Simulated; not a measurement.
# Si2W2Y, LDA: a self-consistent calculation at fixed positions

Program: an electronic-structure code (development build), plane waves with its own PAW datasets. The cell is a known structure type with other elements put in, at an estimated volume. It was generated, and needn't be a real material.

## Input

Lengths are in Å, energies in eV and positions fractional. Keys for the starting density, mixing and convergence are left out.

```yaml
crystal:
  lattice:
    - [0.0, 4.113014, 0.0]
    - [4.113014, 0.0, 0.0]
    - [2.056507, 2.056507, -4.960758]
  atoms:
    - { symbol: Si, position: [0.37, 0.37, 0.26] }
    - { symbol: Si, position: [0.63, 0.63, 0.74] }
    - { symbol: W, position: [0.75, 0.25, 0.5], spin: 1, spin_axis: [0.07541, -0.52903, -0.84525] }
    - { symbol: W, position: [0.25, 0.75, 0.5], spin: 1, spin_axis: [-0.16535, -0.30428, 0.93812] }
    - { symbol: "Y", position: [0.0, 0.0, 0.0] }
kpoints:
  mp_grid: { grid: [5, 5, 4], shift: [0.5, 0.5, 0.5] }
magnetization:
  noncollinear: true
  spin_orbit: false
scf:
  occupations: { method: gaussian, width: 0.2491 }
hamiltonian:
  pseudopotentials: { kind: paw }
  xc: lda
basis:
  ecutwfc: 420
```

## Result

- Free energy: -25223.4594 eV per cell, -5044.6919 eV per atom (its zero depends on the PAW datasets)
- Energy extrapolated to zero smearing: -25223.4067 eV per cell
- Valence electrons: 47
- k-points at the start of the run: 30
- Spin: spinor wavefunctions, with every site's spin moment under 0.01 μB

Electrons near each atom are the smooth valence density's integral over a sphere (radii in Å: Si 1.40, W 1.40, Y 1.40). The spheres may overlap, only waves up to 11 Å⁻¹ are summed, and the values aren't ionic charges.

| Atom | Electrons |
|---|---|
| Si 1 | 4.24 |
| Si 2 | 4.24 |
| W 3 | 12.92 |
| W 4 | 12.92 |
| Y 5 | 8.94 |

Long-wave Fourier components of the smooth valence density, as its integral over the cell times exp(-iG·r), in electrons:

| h k l | d, Å | Re | Im |
|---|---|---|---|
| 0 0 1 | 4.961 | -14.2 | 0.00 |
| 0 1 0 | 3.800 | 4.13 | 0.00 |
| 1 0 0 | 3.800 | 4.13 | 0.00 |
| 0 1 1 | 3.800 | 4.12 | 0.00 |
| 1 0 1 | 3.800 | 4.12 | 0.00 |
| 1 1 1 | 2.908 | -7.13 | 0.00 |
| 1 -1 0 | 2.908 | -7.12 | 0.00 |
| 0 1 2 | 2.577 | 5.44 | 0.00 |
| 0 1 -1 | 2.577 | 5.44 | 0.00 |
| 1 0 2 | 2.577 | 5.44 | 0.00 |
| 1 0 -1 | 2.577 | 5.44 | 0.00 |
| 1 1 0 | 2.509 | 15.6 | 0.00 |
| 1 -1 1 | 2.509 | 15.6 | 0.00 |
| 1 -1 -1 | 2.509 | 15.6 | 0.00 |

This state isn't known to be the ground state.
